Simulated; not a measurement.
# CdN2Br2, PBEsol: a self-consistent calculation at fixed positions

Program: an electronic-structure code (development build), plane waves with its own PAW datasets. The cell is disordered. It was generated, and needn't be a real material.

## Input

Lengths are in Å, energies in eV and positions fractional. Keys for the starting density, mixing and convergence are left out.

```yaml
crystal:
  lattice:
    - [4.557406, -0.479624, 0.272842]
    - [-0.419103, 5.783508, 0.795014]
    - [-1.209623, 0.189457, 5.865804]
  atoms:
    - { symbol: Cd, position: [0.749, 0.701598, 0.655077] }
    - { symbol: "N", position: [0.338547, 0.966028, 0.846729] }
    - { symbol: "N", position: [0.041386, 0.618364, 0.238076] }
    - { symbol: Br, position: [0.915448, 0.190992, 0.006658] }
    - { symbol: Br, position: [0.487011, 0.218209, 0.395684] }
kpoints:
  mp_grid: { grid: [4, 3, 3], shift: [0.5, 0.0, 0.0] }
magnetization:
  spin_polarized: false
scf:
  occupations: { method: fermi_dirac }
  lower_state_search: "off"
hamiltonian:
  pseudopotentials: { kind: paw }
  xc: pbesol
basis:
  ecutwfc: 420
```

## Result

- Free energy: -14400.8155 eV per cell, -2880.1631 eV per atom (its zero depends on the PAW datasets)
- Energy extrapolated to zero smearing: -14400.6662 eV per cell
- Valence electrons: 44
- k-points at the start of the run: 18
- Spin: not polarised

Electrons near each atom are the smooth valence density's integral over a sphere (radii in Å: Cd 1.40, N 1.02, Br 1.40). The spheres may overlap, only waves up to 11 Å⁻¹ are summed, and the values aren't ionic charges.

| Atom | Electrons |
|---|---|
| Cd 1 | 18.30 |
| N 2 | 4.05 |
| N 3 | 4.03 |
| Br 4 | 5.70 |
| Br 5 | 5.77 |

Long-wave Fourier components of the smooth valence density, as its integral over the cell times exp(-iG·r), in electrons:

| h k l | d, Å | Re | Im |
|---|---|---|---|
| 0 0 1 | 5.854 | -5.87 | 10.1 |
| 0 1 0 | 5.699 | -1.10 | 10.2 |
| 1 0 0 | 4.494 | 1.07 | 13.7 |
| 0 1 1 | 4.451 | -7.94 | -6.95 |
| 1 -1 0 | 3.806 | 7.45 | -8.98 |
| 0 1 -1 | 3.794 | 17.8 | -9.49 |
| 1 0 -1 | 3.790 | 16.7 | -5.16 |
| 1 -1 -1 | 3.543 | -11.8 | -5.78 |
| 1 0 1 | 3.376 | -5.64 | -10.9 |
| 1 1 0 | 3.305 | -14.9 | -3.56 |
| 0 0 2 | 2.927 | -5.69 | -7.48 |
| 1 -1 1 | 2.926 | -6.57 | 17.0 |
| 1 1 1 | 2.883 | 18.5 | -11.9 |
| 1 1 -1 | 2.873 | -0.84 | 6.45 |

This state isn't known to be the ground state.
